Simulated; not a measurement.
# P6CdAu, a composed functional: a self-consistent calculation at fixed positions

Program: an electronic-structure code (development build), plane waves with its own PAW datasets. The cell is a known structure type with other elements put in, then strained and with its atoms displaced. It was generated, and needn't be a real material.

## Input

Lengths are in Å, energies in eV and positions fractional. Keys for the starting density, mixing and convergence are left out.

```yaml
crystal:
  lattice:
    - [5.874839, -0.048654, -0.048846]
    - [-2.979555, 4.948246, 0.069698]
    - [-2.997985, 1.715424, 5.514366]
  atoms:
    - { symbol: P, position: [0.263378, 0.102477, 0.766226] }
    - { symbol: P, position: [0.890269, 0.357506, 0.782039] }
    - { symbol: P, position: [0.578789, 0.691898, 0.769094] }
    - { symbol: P, position: [0.788066, 0.969293, 0.218317] }
    - { symbol: P, position: [0.079018, 0.613324, 0.214286] }
    - { symbol: P, position: [0.350794, 0.240619, 0.209533] }
    - { symbol: Cd, position: [0.526487, 0.476524, 0.549581] }
    - { symbol: Au, position: [0.989008, 0.011614, 0.004435] }
kpoints:
  mp_grid: { grid: [4, 4, 4], shift: [0.5, 0.0, 0.5] }
magnetization:
  spin_polarized: false
scf:
  occupations: { method: fermi_dirac }
  lower_state_search: "off"
hamiltonian:
  pseudopotentials: { kind: paw }
  xc:
    exchange: { pbe: { weight: 1.0, kappa: 0.517, mu: 0.2044 } }
    correlation: pbe
basis:
  ecutwfc: 420
```

## Result

- Free energy: -25833.9858 eV per cell, -3229.2482 eV per atom (its zero depends on the PAW datasets)
- Energy extrapolated to zero smearing: -25833.8971 eV per cell
- Valence electrons: 69
- k-points at the start of the run: 32
- Spin: not polarised

Electrons near each atom are the smooth valence density's integral over a sphere (radii in Å: P 1.39, Cd 1.40, Au 1.40). The spheres may overlap, only waves up to 11 Å⁻¹ are summed, and the values aren't ionic charges.

| Atom | Electrons |
|---|---|
| P 1 | 4.49 |
| P 2 | 5.19 |
| P 3 | 4.54 |
| P 4 | 4.69 |
| P 5 | 4.30 |
| P 6 | 4.86 |
| Cd 7 | 19.58 |
| Au 8 | 19.23 |

Long-wave Fourier components of the smooth valence density, as its integral over the cell times exp(-iG·r), in electrons:

| h k l | d, Å | Re | Im |
|---|---|---|---|
| 0 0 1 | 5.474 | 3.46 | 5.09 |
| 1 -1 -1 | 4.887 | -1.81 | 2.27 |
| 1 0 0 | 4.783 | -0.15 | 3.19 |
| 0 1 0 | 4.692 | -0.99 | -5.49 |
| 1 0 -1 | 4.285 | 31.9 | 5.74 |
| 1 -1 0 | 4.276 | 31.1 | -2.67 |
| 0 1 1 | 4.256 | 30.9 | -5.95 |
| 1 -1 -2 | 3.231 | 24.6 | 7.04 |
| 1 0 1 | 3.167 | 23.9 | -7.32 |
| 0 1 -1 | 3.125 | 23.7 | 6.15 |
| 2 -1 -1 | 2.937 | 19.6 | 0.60 |
| 1 -2 -1 | 2.885 | 17.9 | 1.22 |
| 1 1 0 | 2.845 | 21.1 | -0.74 |
| 0 1 2 | 2.755 | -0.61 | 4.73 |

This state isn't known to be the ground state.
